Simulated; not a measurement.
# Te4In2Ag2, PBE: a self-consistent calculation at fixed positions

Program: an electronic-structure code (development build), plane waves with its own PAW datasets. The cell is disordered. It was generated, and needn't be a real material.

## Input

Lengths are in Å, energies in eV and positions fractional. Keys for the starting density, mixing and convergence are left out.

```yaml
crystal:
  lattice:
    - [5.78083, -0.449328, 0.881422]
    - [-0.632911, 7.219801, -1.087028]
    - [-1.038037, -0.235832, 6.599601]
  atoms:
    - { symbol: Te, position: [0.268267, 0.543698, 0.716874] }
    - { symbol: Te, position: [0.401506, 0.126799, 0.517846] }
    - { symbol: Te, position: [0.740401, 0.4207, 0.864792] }
    - { symbol: Te, position: [0.923055, 0.254455, 0.331915] }
    - { symbol: In, position: [0.053777, 0.824413, 0.077985] }
    - { symbol: In, position: [0.89664, 0.849928, 0.555174] }
    - { symbol: Ag, position: [0.394187, 0.551001, 0.233728] }
    - { symbol: Ag, position: [0.588415, 0.986151, 0.952152] }
kpoints:
  mp_grid: { grid: [3, 3, 3], shift: [0.5, 0.5, 0.5] }
magnetization:
  spin_polarized: false
scf:
  occupations: { method: fermi_dirac }
  lower_state_search: "off"
hamiltonian:
  pseudopotentials: { kind: paw }
  xc: pbe
basis:
  ecutwfc: 420
```

## Result

- Free energy: -54293.9307 eV per cell, -6786.7413 eV per atom (its zero depends on the PAW datasets)
- Energy extrapolated to zero smearing: -54293.8291 eV per cell
- Valence electrons: 128
- k-points at the start of the run: 14
- Spin: not polarised

Electrons near each atom are the smooth valence density's integral over a sphere (radii in Å: Te 1.40, In 1.40, Ag 1.40). The spheres may overlap, only waves up to 11 Å⁻¹ are summed, and the values aren't ionic charges.

| Atom | Electrons |
|---|---|
| Te 1 | 13.89 |
| Te 2 | 13.89 |
| Te 3 | 13.89 |
| Te 4 | 13.89 |
| In 5 | 11.26 |
| In 6 | 11.23 |
| Ag 7 | 17.77 |
| Ag 8 | 17.79 |

Long-wave Fourier components of the smooth valence density, as its integral over the cell times exp(-iG·r), in electrons:

| h k l | d, Å | Re | Im |
|---|---|---|---|
| 0 1 0 | 7.099 | -3.94 | -0.84 |
| 0 0 1 | 6.586 | 3.13 | 0.03 |
| 1 0 0 | 5.763 | -9.99 | -0.02 |
| 0 1 -1 | 5.301 | 1.38 | 12.5 |
| 1 -1 0 | 4.947 | -8.55 | 9.53 |
| 0 1 1 | 4.463 | -3.81 | 13.1 |
| 1 0 -1 | 4.411 | -1.60 | 19.0 |
| 1 0 1 | 4.266 | -15.5 | 7.25 |
| 1 -1 1 | 4.139 | -3.11 | -8.80 |
| 1 1 0 | 4.115 | 11.6 | 20.2 |
| 1 -1 -1 | 3.794 | -28.3 | 11.2 |
| 1 1 -1 | 3.701 | 15.1 | 15.8 |
| 0 2 0 | 3.549 | 21.3 | 2.39 |
| 0 2 -1 | 3.375 | 27.1 | 0.46 |

This state isn't known to be the ground state.
